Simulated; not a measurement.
# Zn2Al4O8, a composed functional: a self-consistent calculation at fixed positions

Program: an electronic-structure code (development build), plane waves with its own PAW datasets. The cell is a slab in vacuum. It was generated, and needn't be a real material.

## Input

Lengths are in Å, energies in eV and positions fractional. Keys for the starting density, mixing and convergence are left out.

```yaml
crystal:
  lattice:
    - [5.730262, 0.0, 0.0]
    - [2.845989, -4.935404, 0.0]
    - [0.0, 0.0, 17.015719]
  atoms:
    - { symbol: Zn, position: [0.376283, 0.381867, 0.201195] }
    - { symbol: Zn, position: [0.027368, 0.035403, 0.134575] }
    - { symbol: Al, position: [0.525416, 0.519286, 0.027247] }
    - { symbol: Al, position: [0.686966, 0.709835, 0.159187] }
    - { symbol: Al, position: [0.030431, 0.543026, 0.024621] }
    - { symbol: Al, position: [0.551133, 0.025195, 0.029409] }
    - { symbol: O, position: [0.555118, 0.567169, 0.241976] }
    - { symbol: O, position: [0.037717, 0.069321, 0.242878] }
    - { symbol: O, position: [0.994045, 0.56515, 0.235757] }
    - { symbol: O, position: [0.836674, 0.415888, 0.09296] }
    - { symbol: O, position: [0.369406, 0.386381, 0.085853] }
    - { symbol: O, position: [0.860807, 0.853781, 0.08635] }
    - { symbol: O, position: [0.558797, 0.993439, 0.239771] }
    - { symbol: O, position: [0.407162, 0.858767, 0.094777] }
kpoints:
  mp_grid: { grid: [4, 4, 1], shift: [0.0, 0.0, 0.0] }
magnetization:
  spin_polarized: false
scf:
  occupations: { method: cold, width: 0.0911 }
  lower_state_search: "off"
hamiltonian:
  pseudopotentials: { kind: paw }
  xc: { exchange: { slater: 0.79, b88: 0.21 }, correlation: lda }
basis:
  ecutwfc: 420
```

## Result

- Free energy: -13097.6278 eV per cell, -935.5448 eV per atom (its zero depends on the PAW datasets)
- Energy extrapolated to zero smearing: -13097.6210 eV per cell
- Valence electrons: 84
- k-points at the start of the run: 10
- Spin: not polarised

Electrons near each atom are the smooth valence density's integral over a sphere (radii in Å: Zn 1.40, Al 1.40, O 0.95). The spheres may overlap, only waves up to 11 Å⁻¹ are summed, and the values aren't ionic charges.

| Atom | Electrons |
|---|---|
| Zn 1 | 11.74 |
| Zn 2 | 12.00 |
| Al 3 | 2.99 |
| Al 4 | 3.90 |
| Al 5 | 2.66 |
| Al 6 | 2.86 |
| O 7 | 5.41 |
| O 8 | 5.26 |
| O 9 | 5.38 |
| O 10 | 5.82 |
| O 11 | 5.82 |
| O 12 | 5.86 |
| O 13 | 5.38 |
| O 14 | 5.83 |

Long-wave Fourier components of the smooth valence density, as its integral over the cell times exp(-iG·r), in electrons:

| h k l | d, Å | Re | Im |
|---|---|---|---|
| 0 0 1 | 17.016 | 42.6 | -60.5 |
| 0 0 2 | 8.508 | -18.2 | -45.8 |
| 0 0 3 | 5.672 | -20.9 | -2.68 |
| 1 0 0 | 4.964 | -0.73 | -2.35 |
| 1 1 0 | 4.947 | 3.70 | 2.71 |
| 0 1 0 | 4.935 | -1.15 | -2.66 |
| 1 0 1 | 4.765 | -1.87 | 0.33 |
| 1 0 -1 | 4.765 | 4.34 | -1.07 |
| 1 1 1 | 4.751 | 4.85 | -2.39 |
| 1 1 -1 | 4.751 | 0.57 | 4.46 |
| 0 1 1 | 4.740 | -2.63 | 0.49 |
| 0 1 -1 | 4.740 | 4.10 | -1.20 |
| 1 0 2 | 4.288 | -0.05 | 0.65 |
| 1 0 -2 | 4.288 | 4.91 | 7.03 |

This state isn't known to be the ground state.
